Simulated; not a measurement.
# NbCrF6, r2SCAN +U: a self-consistent calculation at fixed positions

Program: an electronic-structure code (development build), plane waves with its own PAW datasets. The cell is a slab in vacuum. It was generated, and needn't be a real material.

## Input

Lengths are in Å, energies in eV and positions fractional. Keys for the starting density, mixing and convergence are left out.

```yaml
crystal:
  lattice:
    - [5.725323, 0.0, 0.0]
    - [-2.822577, 4.939819, 0.0]
    - [0.0, 0.0, 20.34741878]
  atoms:
    - { symbol: Nb, position: [0.846876, 0.118597, 0.47373659], spin: 1.0 }
    - { symbol: Cr, position: [0.15096, 0.750462, 0.5822566], spin: -3.0 }
    - { symbol: F, position: [0.967919, 0.41659, 0.52791192] }
    - { symbol: F, position: [0.700225, 0.279057, 0.41774341] }
    - { symbol: F, position: [0.709604, 0.796623, 0.42114236] }
    - { symbol: F, position: [0.99556, 0.92988, 0.52780518] }
    - { symbol: F, position: [0.531525, 0.953491, 0.51889888] }
    - { symbol: F, position: [0.160816, 0.260397, 0.42990659] }
kpoints:
  mp_grid: { grid: [4, 4, 1], shift: [0.0, 0.0, 0.0] }
magnetization:
  spin_polarized: true
scf:
  occupations: { method: fermi_dirac, width: 0.0131 }
hamiltonian:
  pseudopotentials: { kind: paw }
  xc: r2scan
  hubbard:
    projectors: all-electron-ortho-atomic
    sites:
      - { species: Cr, l: d, u: 4.85, j: 0.98 }
      - { species: Nb, l: d, u: 4.5, j: 0.51 }
efield:
  axis: 3
  dipole_correction: true
basis:
  ecutwfc: 500
```

## Result

- Free energy: -12803.9518 eV per cell, -1600.4940 eV per atom (its zero depends on the PAW datasets)
- Energy extrapolated to zero smearing: -12803.9518 eV per cell
- Valence electrons: 69
- k-points at the start of the run: 10
- Spin: collinear
- Total spin moment of the cell: about -5.0 μB

Electrons near each atom are the smooth valence density's integral over a sphere (radii in Å: Nb 1.40, Cr 1.40, F 0.96). The spheres may overlap, only waves up to 11 Å⁻¹ are summed, and the values aren't ionic charges. The spin moments are the program's own, from other spheres that don't overlap.

| Atom | Electrons | Spin moment, μB |
|---|---|---|
| Nb 1 | 12.63 | -0.01 |
| Cr 2 | 13.14 | -3.54 |
| F 3 | 6.87 | 0.00 |
| F 4 | 6.74 | 0.00 |
| F 5 | 6.74 | 0.00 |
| F 6 | 6.81 | 0.00 |
| F 7 | 6.85 | 0.00 |
| F 8 | 6.80 | 0.00 |

Long-wave Fourier components of the smooth valence density, as its integral over the cell times exp(-iG·r), in electrons:

| h k l | d, Å | Re | Im |
|---|---|---|---|
| 0 0 1 | 20.347 | -63.7 | -1.92 |
| 0 0 2 | 10.174 | 49.4 | 3.24 |
| 0 0 3 | 6.782 | -30.0 | -3.42 |
| 0 0 4 | 5.087 | 10.6 | 2.12 |
| 1 0 0 | 4.971 | 18.5 | 7.94 |
| 0 1 0 | 4.940 | 13.6 | 0.22 |
| 1 -1 0 | 4.936 | -11.5 | 8.91 |
| 1 0 1 | 4.829 | -8.15 | -3.60 |
| 1 0 -1 | 4.829 | -26.5 | -12.2 |
| 0 1 1 | 4.800 | -23.2 | 0.07 |
| 0 1 -1 | 4.800 | -3.49 | 0.95 |
| 1 -1 1 | 4.797 | 16.8 | -16.4 |
| 1 -1 -1 | 4.797 | 4.28 | -1.98 |
| 1 0 2 | 4.466 | -1.51 | 0.40 |

This state isn't known to be the ground state.
